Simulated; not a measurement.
# O6TiRuB2, a composed functional: a self-consistent calculation at fixed positions

Program: an electronic-structure code (development build), plane waves with its own PAW datasets. The cell is a crystal's, with a point defect. It was generated, and needn't be a real material.

## Input

Lengths are in Å, energies in eV and positions fractional. Keys for the starting density, mixing and convergence are left out.

```yaml
crystal:
  lattice:
    - [2.307667, 4.118649, 0.062127]
    - [-2.359844, 4.148773, 0.044835]
    - [0.035835, -2.689941, 4.939293]
  atoms:
    - { symbol: O, position: [0.919994, 0.261254, 0.748315] }
    - { symbol: O, position: [0.529648, 0.955886, 0.75618] }
    - { symbol: O, position: [0.221836, 0.558919, 0.731872] }
    - { symbol: O, position: [0.040373, 0.794261, 0.247488] }
    - { symbol: O, position: [0.429937, 0.029227, 0.243333] }
    - { symbol: O, position: [0.761389, 0.478794, 0.261266] }
    - { symbol: Ti, position: [0.9994, 0.996749, 0.981841] }
    - { symbol: Ru, position: [0.508582, 0.484495, 0.501443] }
    - { symbol: B, position: [0.262846, 0.246543, 0.733214] }
    - { symbol: B, position: [0.741929, 0.771294, 0.263924] }
kpoints:
  mp_grid: { grid: [5, 5, 4], shift: [0.5, 0.5, 0.5] }
magnetization:
  spin_polarized: false
scf:
  occupations: { method: fermi_dirac, width: 0.0651 }
  lower_state_search: "off"
hamiltonian:
  pseudopotentials: { kind: paw }
  xc: { exchange: { pbe: 0.73, rpbe: 0.27 }, correlation: pbe }
basis:
  ecutwfc: 420
```

## Result

- Free energy: -12105.8806 eV per cell, -1210.5881 eV per atom (its zero depends on the PAW datasets)
- Energy extrapolated to zero smearing: -12105.8666 eV per cell
- Valence electrons: 70
- k-points at the start of the run: 50
- Spin: not polarised

Electrons near each atom are the smooth valence density's integral over a sphere (radii in Å: O 0.95, Ti 1.40, Ru 1.40, B 1.15). The spheres may overlap, only waves up to 11 Å⁻¹ are summed, and the values aren't ionic charges.

| Atom | Electrons |
|---|---|
| O 1 | 5.79 |
| O 2 | 5.92 |
| O 3 | 5.89 |
| O 4 | 5.78 |
| O 5 | 5.91 |
| O 6 | 5.90 |
| Ti 7 | 11.36 |
| Ru 8 | 15.32 |
| B 9 | 4.71 |
| B 10 | 5.13 |

Long-wave Fourier components of the smooth valence density, as its integral over the cell times exp(-iG·r), in electrons:

| h k l | d, Å | Re | Im |
|---|---|---|---|
| 0 0 1 | 4.974 | -4.47 | 1.07 |
| 1 1 -1 | 3.956 | -1.52 | -1.65 |
| 0 1 0 | 3.948 | -1.67 | 0.50 |
| 1 0 0 | 3.920 | -2.25 | 0.71 |
| 1 1 0 | 3.656 | 12.4 | -1.16 |
| 0 1 -1 | 3.575 | 12.3 | 2.06 |
| 1 0 -1 | 3.525 | 12.4 | -0.85 |
| 1 0 1 | 2.768 | 19.9 | 0.01 |
| 0 1 1 | 2.764 | 22.9 | 0.35 |
| 1 1 -2 | 2.733 | 19.0 | 1.04 |
| 0 0 2 | 2.487 | -10.9 | 0.64 |
| 1 1 1 | 2.450 | -3.59 | 0.51 |
| 0 1 -2 | 2.403 | -2.98 | -3.36 |
| 1 2 -1 | 2.386 | 2.78 | 2.63 |

This state isn't known to be the ground state.
